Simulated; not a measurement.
# Ta2O5, LDA with spin-orbit coupling: a self-consistent calculation at fixed positions

Program: an electronic-structure code (development build), plane waves with its own PAW datasets. The cell matches entry 2102124 of the Crystallography Open Database, at 1.000 times its volume per atom.

## Input

Lengths are in Å, energies in eV and positions fractional. Keys for the starting density, mixing and convergence are left out.

```yaml
crystal:
  lattice:
    - [2.6126, 2.34955, 0.0]
    - [2.6126, -2.34955, 0.0]
    - [1.82822, 0.0, -5.56057]
  atoms:
    - { symbol: Ta, position: [0.2172, 0.2172, 0.7304] }
    - { symbol: Ta, position: [0.7828, 0.7828, 0.2696] }
    - { symbol: O, position: [0.353, 0.025, 0.066] }
    - { symbol: O, position: [0.975, 0.647, 0.934] }
    - { symbol: O, position: [0.771, 0.409, 0.677] }
    - { symbol: O, position: [0.591, 0.229, 0.323] }
    - { symbol: O, position: [0.201, 0.799, 0.5] }
kpoints:
  mp_grid: { grid: [5, 5, 3], shift: [0.0, 0.0, 0.0] }
magnetization:
  noncollinear: true
  spin_orbit: true
scf:
  occupations: { method: fermi_dirac }
hamiltonian:
  pseudopotentials: { kind: paw_fr }
  xc: lda
basis:
  ecutwfc: 420
```

## Result

- Free energy: -22186.6792 eV per cell, -3169.5256 eV per atom (its zero depends on the PAW datasets)
- Energy extrapolated to zero smearing: -22186.6760 eV per cell
- Valence electrons: 56
- k-points at the start of the run: 24
- Spin: spinor wavefunctions, with every site's spin moment under 0.01 μB

Electrons near each atom are the smooth valence density's integral over a sphere (radii in Å: Ta 1.40, O 0.95). The spheres may overlap, only waves up to 11 Å⁻¹ are summed, and the values aren't ionic charges.

| Atom | Electrons |
|---|---|
| Ta 1 | 12.07 |
| Ta 2 | 12.07 |
| O 3 | 5.72 |
| O 4 | 5.72 |
| O 5 | 5.97 |
| O 6 | 5.97 |
| O 7 | 5.78 |

Long-wave Fourier components of the smooth valence density, as its integral over the cell times exp(-iG·r), in electrons:

| h k l | d, Å | Re | Im |
|---|---|---|---|
| 0 0 1 | 5.561 | -2.68 | 0.00 |
| 0 1 0 | 3.413 | 2.89 | 0.32 |
| 1 0 0 | 3.413 | 2.89 | -0.32 |
| 0 1 1 | 3.235 | 11.1 | -5.62 |
| 1 0 1 | 3.235 | 11.1 | 5.62 |
| 0 0 2 | 2.780 | -6.53 | 0.00 |
| 0 1 -1 | 2.665 | -6.44 | 7.63 |
| 1 0 -1 | 2.665 | -6.44 | -7.63 |
| 1 1 1 | 2.587 | -1.19 | 0.00 |
| 1 1 0 | 2.482 | -7.56 | 0.00 |
| 0 1 2 | 2.425 | -1.95 | 7.51 |
| 1 0 2 | 2.425 | -1.95 | -7.51 |
| 1 -1 0 | 2.350 | -1.93 | -14.2 |
| 1 1 2 | 2.229 | -3.52 | 0.00 |

This state isn't known to be the ground state.
